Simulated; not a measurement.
# F2Ni, PBE: a self-consistent calculation at fixed positions

Program: an electronic-structure code (development build), plane waves with its own PAW datasets. The cell is a known structure type with other elements put in, at an estimated volume. It was generated, and needn't be a real material.

## Input

Lengths are in Å, energies in eV and positions fractional. Keys for the starting density, mixing and convergence are left out.

```yaml
crystal:
  lattice:
    - [0.0, 3.296435, 0.0]
    - [3.296435, 0.0, 0.0]
    - [1.648217, 1.648217, -2.808874]
  atoms:
    - { symbol: F, position: [0.388, 0.388, 0.224] }
    - { symbol: F, position: [0.612, 0.612, 0.776] }
    - { symbol: Ni, position: [0.0, 0.0, 0.0] }
kpoints:
  mp_grid: { grid: [6, 6, 6], shift: [0.0, 0.0, 0.5] }
magnetization:
  spin_polarized: false
scf:
  occupations: { method: fermi_dirac, width: 0.0194 }
  lower_state_search: "off"
hamiltonian:
  pseudopotentials: { kind: paw }
  xc: pbe
basis:
  ecutwfc: 420
```

## Result

- Free energy: -7445.1040 eV per cell, -2481.7013 eV per atom (its zero depends on the PAW datasets)
- Energy extrapolated to zero smearing: -7445.1006 eV per cell
- Valence electrons: 32
- k-points at the start of the run: 28
- Spin: not polarised

Electrons near each atom are the smooth valence density's integral over a sphere (radii in Å: F 0.96, Ni 1.38). The spheres may overlap, only waves up to 11 Å⁻¹ are summed, and the values aren't ionic charges.

| Atom | Electrons |
|---|---|
| F 1 | 7.11 |
| F 2 | 7.11 |
| Ni 3 | 17.22 |

Long-wave Fourier components of the smooth valence density, as the integral over the cell of the density times exp(-iG·r), in electrons:

| h k l | d, Å | Re | Im |
|---|---|---|---|
| 0 1 0 | 2.843 | 5.55 | 0.00 |
| 0 1 1 | 2.843 | 5.55 | 0.00 |
| 1 0 0 | 2.843 | 5.55 | 0.00 |
| 1 0 1 | 2.843 | 5.55 | 0.00 |
| 0 0 1 | 2.809 | 14.7 | 0.00 |
| 1 1 1 | 2.331 | 20.8 | 0.00 |
| 1 -1 0 | 2.331 | 20.8 | 0.00 |
| 1 1 2 | 1.794 | 10.7 | 0.00 |
| 1 -1 1 | 1.794 | 10.7 | 0.00 |
| 1 -1 -1 | 1.794 | 10.7 | 0.00 |
| 1 1 0 | 1.794 | 10.7 | 0.00 |
| 0 2 1 | 1.648 | 14.9 | 0.00 |
| 2 0 1 | 1.648 | 14.9 | 0.00 |
| 0 1 2 | 1.628 | 12.1 | 0.00 |

This state isn't known to be the ground state. Spin polarisation was switched off, and a magnetic state may lie much lower.
